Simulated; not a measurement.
# O6Tl6F2C2, r2SCAN: a self-consistent calculation at fixed positions

Program: an electronic-structure code (development build), plane waves with its own PAW datasets. The cell is disordered. It was generated, and needn't be a real material.

## Input

Lengths are in Å, energies in eV and positions fractional. Keys for the starting density, mixing and convergence are left out.

```yaml
crystal:
  lattice:
    - [6.103339, 0.917368, -0.024455]
    - [-1.239598, 6.576153, -0.020759]
    - [1.317907, 0.76506, 7.391658]
  atoms:
    - { symbol: O, position: [0.967889, 0.990762, 0.981002] }
    - { symbol: O, position: [0.280712, 0.077496, 0.041056] }
    - { symbol: O, position: [0.64718, 0.018281, 0.115104] }
    - { symbol: O, position: [0.369964, 0.771475, 0.039415] }
    - { symbol: O, position: [0.759, 0.51756, 0.534892] }
    - { symbol: O, position: [0.113422, 0.523891, 0.569506] }
    - { symbol: Tl, position: [0.126992, 0.006188, 0.638601] }
    - { symbol: Tl, position: [0.41144, 0.289305, 0.300707] }
    - { symbol: Tl, position: [0.760194, 0.664079, 0.859543] }
    - { symbol: Tl, position: [0.957313, 0.345771, 0.132206] }
    - { symbol: F, position: [0.884391, 0.246623, 0.483023] }
    - { symbol: F, position: [0.46766, 0.970371, 0.812131] }
    - { symbol: C, position: [0.328929, 0.330281, 0.770916] }
    - { symbol: C, position: [0.218897, 0.647747, 0.822372] }
    - { symbol: Tl, position: [0.001194, 0.79229, 0.288853] }
    - { symbol: Tl, position: [0.478227, 0.749924, 0.394451] }
kpoints:
  mp_grid: { grid: [3, 3, 3], shift: [0.0, 0.5, 0.0] }
magnetization:
  spin_polarized: false
scf:
  occupations: { method: fermi_dirac, width: 0.0716 }
  lower_state_search: "off"
hamiltonian:
  pseudopotentials: { kind: paw }
  xc: r2scan
basis:
  ecutwfc: 500
```

## Result

- Free energy: -74249.8299 eV per cell, -4640.6144 eV per atom (its zero depends on the PAW datasets)
- Energy extrapolated to zero smearing: -74249.7260 eV per cell
- Valence electrons: 136
- k-points at the start of the run: 14
- Spin: not polarised

Electrons near each atom are the smooth valence density's integral over a sphere (radii in Å: O 0.95, Tl 1.40, F 0.96, C 1.06). The spheres may overlap, only waves up to 11 Å⁻¹ are summed, and the values aren't ionic charges.

| Atom | Electrons |
|---|---|
| O 1 | 5.30 |
| O 2 | 5.23 |
| O 3 | 5.28 |
| O 4 | 5.27 |
| O 5 | 5.27 |
| O 6 | 5.29 |
| Tl 7 | 11.13 |
| Tl 8 | 11.14 |
| Tl 9 | 11.08 |
| Tl 10 | 11.13 |
| F 11 | 6.58 |
| F 12 | 6.57 |
| C 13 | 2.86 |
| C 14 | 2.93 |
| Tl 15 | 11.14 |
| Tl 16 | 11.15 |

Long-wave Fourier components of the smooth valence density, as its integral over the cell times exp(-iG·r), in electrons:

| h k l | d, Å | Re | Im |
|---|---|---|---|
| 0 0 1 | 7.399 | 0.38 | -9.73 |
| 0 1 0 | 6.670 | 8.11 | 9.37 |
| 1 0 0 | 6.059 | 8.83 | -6.54 |
| 1 0 1 | 5.187 | -0.77 | 4.03 |
| 0 1 1 | 5.143 | 5.10 | 4.48 |
| 0 1 -1 | 4.785 | 20.3 | -0.43 |
| 1 -1 0 | 4.601 | -0.33 | -6.00 |
| 1 1 0 | 4.378 | -7.13 | -17.0 |
| 1 0 -1 | 4.310 | -4.57 | 0.31 |
| 1 1 1 | 4.110 | 0.09 | -3.27 |
| 1 -1 1 | 4.079 | 3.97 | 6.65 |
| 1 -1 -1 | 3.755 | -6.38 | -3.02 |
| 0 0 2 | 3.700 | 3.34 | 2.50 |
| 1 1 -1 | 3.498 | -19.1 | 5.95 |

This state isn't known to be the ground state.
